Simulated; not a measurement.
# Ca2Ti2O6, r2SCAN +U: a self-consistent calculation at fixed positions

Program: an electronic-structure code (development build), plane waves with its own PAW datasets. The cell matches entry 1567490 of the Crystallography Open Database, at 1.028 times its volume per atom.

## Input

Lengths are in Å, energies in eV and positions fractional. Keys for the starting density, mixing and convergence are left out.

```yaml
crystal:
  lattice:
    - [7.86678176, 0.0, 0.0]
    - [0.0, 3.93339088, 0.0]
    - [0.0, 0.0, 3.93339088]
  atoms:
    - { symbol: Ca, position: [0.0, 0.0, 0.0] }
    - { symbol: Ca, position: [0.5, 0.0, 0.0] }
    - { symbol: Ti, position: [0.25, 0.5, 0.5], spin: 1.0 }
    - { symbol: Ti, position: [0.75, 0.5, 0.5], spin: 1.0 }
    - { symbol: O, position: [0.0, 0.5, 0.5] }
    - { symbol: O, position: [0.5, 0.5, 0.5] }
    - { symbol: O, position: [0.25, 0.0, 0.5] }
    - { symbol: O, position: [0.75, 0.0, 0.5] }
    - { symbol: O, position: [0.25, 0.5, 0.0] }
    - { symbol: O, position: [0.75, 0.5, 0.0] }
kpoints:
  mp_grid: { grid: [3, 5, 5], shift: [0.5, 0.5, 0.5] }
magnetization:
  spin_polarized: true
scf:
  occupations: { method: gaussian, width: 0.0258 }
hamiltonian:
  pseudopotentials: { kind: paw }
  xc: r2scan
  hubbard:
    projectors: all-electron-ortho-atomic
    sites: [{ species: Ti, l: d, u_eff: 6.6 }]
total_charge: 2
basis:
  ecutwfc: 500
```

## Result

- Free energy: -12086.9108 eV per cell, -1208.6911 eV per atom (its zero depends on the PAW datasets)
- Energy extrapolated to zero smearing: -12086.9108 eV per cell
- Valence electrons: 78
- k-points at the start of the run: 12
- Spin: collinear
- Total spin moment of the cell: about -2.0 μB

Electrons near each atom are the smooth valence density's integral over a sphere (radii in Å: Ca 1.40, Ti 1.40, O 0.95). The spheres may overlap, only waves up to 11 Å⁻¹ are summed, and the values aren't ionic charges. The spin moments are the program's own, from other spheres that don't overlap.

| Atom | Electrons | Spin moment, μB |
|---|---|---|
| Ca 1 | 8.20 | 0.01 |
| Ca 2 | 8.20 | 0.01 |
| Ti 3 | 11.55 | 0.08 |
| Ti 4 | 11.55 | 0.08 |
| O 5 | 5.65 | -0.35 |
| O 6 | 5.65 | -0.35 |
| O 7 | 5.65 | -0.35 |
| O 8 | 5.65 | -0.35 |
| O 9 | 5.65 | -0.35 |
| O 10 | 5.65 | -0.35 |

Long-wave Fourier components of the smooth valence density, as its integral over the cell times exp(-iG·r), in electrons:

| h k l | d, Å | Re | Im |
|---|---|---|---|
| 0 0 1 | 3.933 | -13.5 | 0.00 |
| 0 1 0 | 3.933 | -13.5 | 0.00 |
| 2 0 0 | 3.933 | -13.5 | 0.00 |
| 0 1 1 | 2.781 | 15.0 | 0.00 |
| 0 1 -1 | 2.781 | 15.0 | 0.00 |
| 2 0 1 | 2.781 | 15.0 | 0.00 |
| 2 0 -1 | 2.781 | 15.0 | 0.00 |
| 2 1 0 | 2.781 | 15.0 | 0.00 |
| 2 -1 0 | 2.781 | 15.0 | 0.00 |
| 2 1 1 | 2.271 | 18.9 | 0.00 |
| 2 1 -1 | 2.271 | 18.9 | 0.00 |
| 2 -1 1 | 2.271 | 18.9 | 0.00 |
| 2 -1 -1 | 2.271 | 18.9 | 0.00 |
| 0 0 2 | 1.967 | 33.9 | 0.00 |

This state isn't known to be the ground state.
